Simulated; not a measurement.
# Si6V10, a composed functional: a self-consistent calculation at fixed positions

Program: an electronic-structure code (development build), plane waves with its own PAW datasets. The cell matches entry 1539602 of the Crystallography Open Database, at 0.983 times its volume per atom.

## Input

Lengths are in Å, energies in eV and positions fractional. Keys for the starting density, mixing and convergence are left out.

```yaml
crystal:
  lattice:
    - [0.0, 0.0, 4.728068]
    - [4.686811, -4.686811, 2.364034]
    - [4.686811, 4.686811, -2.364034]
  atoms:
    - { symbol: Si, position: [0.25, 0.0, 0.0] }
    - { symbol: Si, position: [0.75, 0.0, 0.0] }
    - { symbol: Si, position: [0.67, 0.5, 0.84] }
    - { symbol: Si, position: [0.17, 0.16, 0.5] }
    - { symbol: Si, position: [0.33, 0.5, 0.16] }
    - { symbol: Si, position: [0.83, 0.84, 0.5] }
    - { symbol: V, position: [0.223, 0.851, 0.297] }
    - { symbol: V, position: [0.074, 0.703, 0.851] }
    - { symbol: V, position: [0.777, 0.149, 0.703] }
    - { symbol: V, position: [0.926, 0.297, 0.149] }
    - { symbol: V, position: [0.277, 0.297, 0.851] }
    - { symbol: V, position: [0.426, 0.851, 0.703] }
    - { symbol: V, position: [0.723, 0.703, 0.149] }
    - { symbol: V, position: [0.574, 0.149, 0.297] }
    - { symbol: V, position: [0.75, 0.5, 0.5] }
    - { symbol: V, position: [0.25, 0.5, 0.5] }
kpoints:
  mp_grid: { grid: [4, 3, 3], shift: [0.5, 0.5, 0.5] }
magnetization:
  spin_polarized: false
scf:
  occupations: { method: fermi_dirac }
  lower_state_search: "off"
hamiltonian:
  pseudopotentials: { kind: paw }
  xc: { exchange: r2scan, correlation: pbe }
basis:
  ecutwfc: 500
```

## Result

- Free energy: -33011.8387 eV per cell, -2063.2399 eV per atom (its zero depends on the PAW datasets)
- Energy extrapolated to zero smearing: -33011.6655 eV per cell
- Valence electrons: 154
- k-points at the start of the run: 12
- Spin: not polarised

Electrons near each atom are the smooth valence density's integral over a sphere (radii in Å: Si 1.40, V 1.40). The spheres may overlap, only waves up to 11 Å⁻¹ are summed, and the values aren't ionic charges.

| Atom | Electrons |
|---|---|
| Si 1 | 4.21 |
| Si 2 | 4.21 |
| Si 3 | 3.87 |
| Si 4 | 3.87 |
| Si 5 | 3.87 |
| Si 6 | 3.87 |
| V 7 | 12.47 |
| V 8 | 12.47 |
| V 9 | 12.47 |
| V 10 | 12.47 |
| V 11 | 12.47 |
| V 12 | 12.47 |
| V 13 | 12.47 |
| V 14 | 12.47 |
| V 15 | 12.59 |
| V 16 | 12.59 |

Long-wave Fourier components of the smooth valence density, as its integral over the cell times exp(-iG·r), in electrons:

| h k l | d, Å | Re | Im |
|---|---|---|---|
| 0 0 1 | 6.628 | -6.01 | 0.00 |
| 0 1 0 | 6.628 | -6.01 | 0.00 |
| 0 1 1 | 4.687 | 6.31 | 0.00 |
| 0 1 -1 | 4.687 | 6.31 | 0.00 |
| 0 0 2 | 3.314 | -18.0 | 0.00 |
| 0 2 0 | 3.314 | -18.0 | 0.00 |
| 1 0 1 | 3.137 | 18.4 | 0.00 |
| 1 0 -2 | 3.137 | -18.4 | 0.00 |
| 1 1 1 | 3.137 | -18.4 | 0.00 |
| 1 1 -2 | 3.137 | 18.4 | 0.00 |
| 1 2 0 | 3.137 | 18.4 | 0.00 |
| 1 2 -1 | 3.137 | -18.4 | 0.00 |
| 1 -1 0 | 3.137 | -18.4 | 0.00 |
| 1 -1 -1 | 3.137 | 18.4 | 0.00 |

This state isn't known to be the ground state.
